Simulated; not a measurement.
# Sn3Rh3Ho3, PBE: a self-consistent calculation at fixed positions

Program: an electronic-structure code (development build), plane waves with its own PAW datasets. The cell matches entry 7222596 of the Crystallography Open Database, at 1.029 times its volume per atom.

## Input

Lengths are in Å, energies in eV and positions fractional. Keys for the starting density, mixing and convergence are left out.

```yaml
crystal:
  lattice:
    - [3.808202, 6.595997, 0.0]
    - [-3.808202, 6.595997, 0.0]
    - [0.0, 0.0, 3.806688]
  atoms:
    - { symbol: Sn, position: [0.73784, 0.26216, 0.5] }
    - { symbol: Sn, position: [0.26216, 0.0, 0.5] }
    - { symbol: Sn, position: [0.0, 0.73784, 0.5] }
    - { symbol: Rh, position: [0.0, 0.0, 0.0] }
    - { symbol: Ho, position: [0.40395, 0.59605, 0.0] }
    - { symbol: Ho, position: [0.59605, 0.0, 0.0] }
    - { symbol: Ho, position: [0.0, 0.40395, 0.0] }
    - { symbol: Rh, position: [0.3333, 0.3334, 0.5] }
    - { symbol: Rh, position: [0.6667, 0.6666, 0.5] }
kpoints:
  mp_grid: { grid: [3, 3, 5], shift: [0.0, 0.0, 0.0] }
magnetization:
  spin_polarized: false
scf:
  occupations: { method: fermi_dirac }
  lower_state_search: "off"
hamiltonian:
  pseudopotentials: { kind: paw }
  xc: pbe
basis:
  ecutwfc: 420
```

## Result

- Free energy: -71239.4264 eV per cell, -7915.4918 eV per atom (its zero depends on the PAW datasets)
- Energy extrapolated to zero smearing: -71238.3925 eV per cell
- Valence electrons: 156
- k-points at the start of the run: 12
- Spin: not polarised

Electrons near each atom are the smooth valence density's integral over a sphere (radii in Å: Sn 1.40, Rh 1.40, Ho 1.40). The spheres may overlap, only waves up to 11 Å⁻¹ are summed, and the values aren't ionic charges.

| Atom | Electrons |
|---|---|
| Sn 1 | 12.37 |
| Sn 2 | 12.37 |
| Sn 3 | 12.37 |
| Rh 4 | 16.37 |
| Ho 5 | 19.00 |
| Ho 6 | 19.00 |
| Ho 7 | 19.00 |
| Rh 8 | 16.25 |
| Rh 9 | 16.25 |

Long-wave Fourier components of the smooth valence density, as its integral over the cell times exp(-iG·r), in electrons:

| h k l | d, Å | Re | Im |
|---|---|---|---|
| 0 1 0 | 6.596 | -1.80 | 0.00 |
| 1 0 0 | 6.596 | -1.78 | 0.00 |
| 1 1 0 | 6.596 | -1.78 | 0.00 |
| 1 -1 0 | 3.808 | 6.82 | 11.4 |
| 1 2 0 | 3.808 | 6.82 | 11.4 |
| 2 1 0 | 3.808 | 6.82 | -11.4 |
| 0 0 1 | 3.807 | 4.89 | 0.00 |
| 0 2 0 | 3.298 | 16.1 | 0.00 |
| 2 0 0 | 3.298 | 16.0 | 0.00 |
| 2 2 0 | 3.298 | 16.0 | 0.00 |
| 0 1 1 | 3.297 | 6.43 | 0.00 |
| 0 1 -1 | 3.297 | 6.43 | 0.00 |
| 1 0 1 | 3.297 | 6.42 | 0.00 |
| 1 0 -1 | 3.297 | 6.42 | 0.00 |

This state isn't known to be the ground state.
